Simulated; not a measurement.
# Se4Y4F4, a composed functional: a self-consistent calculation at fixed positions

Program: an electronic-structure code (development build), plane waves with its own PAW datasets. The cell is strained, with displaced atoms. It was generated, and needn't be a real material.

## Input

Lengths are in Å, energies in eV and positions fractional. Keys for the starting density, mixing and convergence are left out.

```yaml
crystal:
  lattice:
    - [10.093982, -0.078981, -0.008944]
    - [-0.050311, 6.657803, -0.016758]
    - [-0.003682, -0.010829, 3.943028]
  atoms:
    - { symbol: Se, position: [0.419605, 0.206299, 0.236724] }
    - { symbol: Se, position: [0.572572, 0.776049, 0.750378] }
    - { symbol: Se, position: [0.905271, 0.264643, 0.258615] }
    - { symbol: Se, position: [0.077632, 0.714913, 0.77563] }
    - { symbol: "Y", position: [0.160093, 0.040305, 0.257323] }
    - { symbol: "Y", position: [0.835991, 0.985833, 0.754681] }
    - { symbol: "Y", position: [0.666125, 0.451424, 0.253753] }
    - { symbol: "Y", position: [0.331836, 0.522703, 0.732128] }
    - { symbol: F, position: [0.439956, 0.075286, 0.781927] }
    - { symbol: F, position: [0.532105, 0.914711, 0.238503] }
    - { symbol: F, position: [0.963857, 0.404828, 0.750094] }
    - { symbol: F, position: [0.031129, 0.585188, 0.282913] }
kpoints:
  mp_grid: { grid: [2, 3, 5], shift: [0.0, 0.0, 0.5] }
magnetization:
  spin_polarized: false
scf:
  occupations: { method: fermi_dirac }
  lower_state_search: "off"
hamiltonian:
  pseudopotentials: { kind: paw }
  xc: { exchange: { slater: 0.53, rpbe: 0.47 }, correlation: pbe }
basis:
  ecutwfc: 420
```

## Result

- Free energy: -39907.1707 eV per cell, -3325.5976 eV per atom (its zero depends on the PAW datasets)
- Energy extrapolated to zero smearing: -39907.0440 eV per cell
- Valence electrons: 136
- k-points at the start of the run: 16
- Spin: not polarised

Electrons near each atom are the smooth valence density's integral over a sphere (radii in Å: Se 1.40, Y 1.40, F 0.96). The spheres may overlap, only waves up to 11 Å⁻¹ are summed, and the values aren't ionic charges.

| Atom | Electrons |
|---|---|
| Se 1 | 15.10 |
| Se 2 | 14.95 |
| Se 3 | 15.12 |
| Se 4 | 14.96 |
| Y 5 | 8.75 |
| Y 6 | 8.81 |
| Y 7 | 8.77 |
| Y 8 | 8.74 |
| F 9 | 6.67 |
| F 10 | 6.66 |
| F 11 | 6.65 |
| F 12 | 6.65 |

Long-wave Fourier components of the smooth valence density, as its integral over the cell times exp(-iG·r), in electrons:

| h k l | d, Å | Re | Im |
|---|---|---|---|
| 1 0 0 | 10.093 | -0.07 | -0.12 |
| 0 1 0 | 6.657 | 2.37 | -2.84 |
| 1 -1 0 | 5.597 | -16.3 | 0.37 |
| 1 1 0 | 5.518 | -11.9 | -1.65 |
| 2 0 0 | 5.046 | 35.8 | 4.13 |
| 2 -1 0 | 4.052 | -42.8 | -1.25 |
| 2 1 0 | 3.992 | 44.6 | 8.92 |
| 0 0 1 | 3.943 | 1.79 | -0.12 |
| 1 0 -1 | 3.675 | -4.30 | -1.66 |
| 1 0 1 | 3.670 | 0.23 | -0.33 |
| 0 1 -1 | 3.400 | 41.8 | 3.23 |
| 0 1 1 | 3.385 | -35.7 | -1.83 |
| 3 0 0 | 3.364 | -2.10 | -2.00 |
| 0 2 0 | 3.329 | -10.6 | -4.49 |

This state isn't known to be the ground state.
